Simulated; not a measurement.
# Co3Br6Sm2O4, a composed functional: a self-consistent calculation at fixed positions

Program: an electronic-structure code (development build), plane waves with its own PAW datasets. The cell is a stack of two films. It was generated, and needn't be a real material.

## Input

Lengths are in Å, energies in eV and positions fractional. Keys for the starting density, mixing and convergence are left out.

```yaml
crystal:
  lattice:
    - [3.819418, 0.024659, 0.013799]
    - [1.888352, -3.24901, 0.025568]
    - [0.089521, -0.139846, 24.21047]
  atoms:
    - { symbol: Co, position: [0.847585, 0.625605, 0.032746] }
    - { symbol: Co, position: [0.927401, 0.63916, 0.252853] }
    - { symbol: Co, position: [0.86262, 0.644385, 0.479366] }
    - { symbol: Br, position: [0.23981, 0.95616, 0.081104] }
    - { symbol: Br, position: [0.211699, 0.975017, 0.318593] }
    - { symbol: Br, position: [0.245076, 0.930693, 0.54169] }
    - { symbol: Br, position: [0.607441, 0.262035, 0.203365] }
    - { symbol: Br, position: [0.593182, 0.333644, 0.411455] }
    - { symbol: Br, position: [0.575326, 0.384738, 0.642105] }
    - { symbol: Sm, position: [0.266752, 0.092966, 0.714998] }
    - { symbol: Sm, position: [0.534402, 0.47208, 0.84631] }
    - { symbol: O, position: [0.56763, 0.487265, 0.740865] }
    - { symbol: O, position: [0.876476, 0.852954, 0.894394] }
    - { symbol: O, position: [0.173901, 0.185502, 0.825706] }
    - { symbol: O, position: [0.624998, 0.417722, 0.961408] }
kpoints:
  mp_grid: { grid: [5, 6, 1], shift: [0.0, 0.5, 0.5] }
magnetization:
  spin_polarized: false
scf:
  occupations: { method: fermi_dirac }
  lower_state_search: "off"
hamiltonian:
  pseudopotentials: { kind: paw }
  xc: { exchange: rpbe, correlation: none }
basis:
  ecutwfc: 420
```

## Result

- Free energy: -50304.4949 eV per cell, -3353.6330 eV per atom (its zero depends on the PAW datasets)
- Energy extrapolated to zero smearing: -50303.8393 eV per cell
- Valence electrons: 149
- k-points at the start of the run: 15
- Spin: not polarised

Electrons near each atom are the smooth valence density's integral over a sphere (radii in Å: Co 1.39, Br 1.40, Sm 1.40, O 0.95). The spheres may overlap, only waves up to 11 Å⁻¹ are summed, and the values aren't ionic charges.

| Atom | Electrons |
|---|---|
| Co 1 | 16.14 |
| Co 2 | 16.33 |
| Co 3 | 16.08 |
| Br 4 | 6.14 |
| Br 5 | 6.06 |
| Br 6 | 6.07 |
| Br 7 | 6.14 |
| Br 8 | 6.04 |
| Br 9 | 6.29 |
| Sm 10 | 13.93 |
| Sm 11 | 13.74 |
| O 12 | 5.75 |
| O 13 | 5.43 |
| O 14 | 5.69 |
| O 15 | 5.27 |

Long-wave Fourier components of the smooth valence density, as its integral over the cell times exp(-iG·r), in electrons:

| h k l | d, Å | Re | Im |
|---|---|---|---|
| 0 0 1 | 24.209 | 6.23 | 9.55 |
| 0 0 2 | 12.104 | -6.14 | 10.6 |
| 0 0 3 | 8.070 | -5.58 | -3.98 |
| 0 0 4 | 6.052 | 32.9 | -3.42 |
| 0 0 5 | 4.842 | -14.9 | -39.8 |
| 0 0 6 | 4.035 | 3.35 | -20.4 |
| 0 0 7 | 3.458 | 9.47 | -3.88 |
| 1 0 0 | 3.315 | 8.17 | 18.9 |
| 1 0 1 | 3.284 | 11.6 | -16.1 |
| 1 0 -1 | 3.284 | -16.1 | 30.3 |
| 1 1 0 | 3.277 | -16.9 | -10.3 |
| 0 1 0 | 3.261 | -26.0 | 13.8 |
| 1 1 1 | 3.253 | 18.1 | 17.8 |
| 1 1 -1 | 3.242 | -9.03 | -18.3 |

This state isn't known to be the ground state.
